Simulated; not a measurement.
# S2, a composed functional: a self-consistent calculation at fixed positions

Program: an electronic-structure code (development build), plane waves with its own PAW datasets. The cell is a known structure type with other elements put in, at an estimated volume. It was generated, and needn't be a real material.

## Input

Lengths are in Å, energies in eV and positions fractional. Keys for the starting density, mixing and convergence are left out.

```yaml
crystal:
  lattice:
    - [1.877153, 3.251319, 0.0]
    - [-1.877153, 3.251319, 0.0]
    - [0.0, -2.167546, 3.475407]
  atoms:
    - { symbol: S, position: [0.22764, 0.22764, 0.68292] }
    - { symbol: S, position: [0.77236, 0.77236, 0.31708] }
kpoints:
  mp_grid: { grid: [4, 4, 3], shift: [0, 0, 0] }
magnetization:
  spin_polarized: false
scf:
  occupations: { method: fermi_dirac }
hamiltonian:
  pseudopotentials: { kind: paw }
  xc:
    exchange: pbe
    correlation: pbe
    exx: { coeff: 0.354, omega: 0.326 }
basis:
  ecutwfc: 420
```

## Result

The hybrid ran on the mesh above. Its free energy and density were then corrected to a 6×6×5 mesh, by adding the change that a PBE run showed between the two meshes.

- Free energy: -1802.6274 eV per cell, -901.3137 eV per atom (its zero depends on the PAW datasets)
- Valence electrons: 12
- k-points at the start of the run: 17
- Spin: not polarised

Electrons near each atom are the smooth valence density's integral over a sphere (radii in Å: S 1.32). The spheres may overlap, only waves up to 11 Å⁻¹ are summed, and the values aren't ionic charges.

| Atom | Electrons |
|---|---|
| S 1 | 4.94 |
| S 2 | 4.94 |

Long-wave Fourier components of the smooth valence density, as its integral over the cell times exp(-iG·r), in electrons:

| h k l | d, Å | Re | Im |
|---|---|---|---|
| 0 0 1 | 3.475 | -2.46 | 0.00 |
| 0 1 0 | 3.104 | 0.72 | 0.00 |
| 1 0 0 | 3.104 | 0.72 | 0.00 |
| 1 1 -1 | 3.104 | 0.72 | 0.00 |
| 0 1 -1 | 2.759 | -4.05 | 0.00 |
| 1 0 -1 | 2.759 | -4.05 | 0.00 |
| 1 1 0 | 2.759 | -4.06 | 0.00 |
| 1 1 -2 | 2.034 | 1.35 | 0.00 |
| 0 1 1 | 2.034 | 1.35 | 0.00 |
| 1 0 1 | 2.034 | 1.35 | 0.00 |
| 1 2 -1 | 1.877 | 1.12 | 0.00 |
| 1 -1 0 | 1.877 | 1.12 | 0.00 |
| 2 1 -1 | 1.877 | 1.12 | 0.00 |
| 0 1 -2 | 1.755 | 0.44 | 0.00 |

This state isn't known to be the ground state.
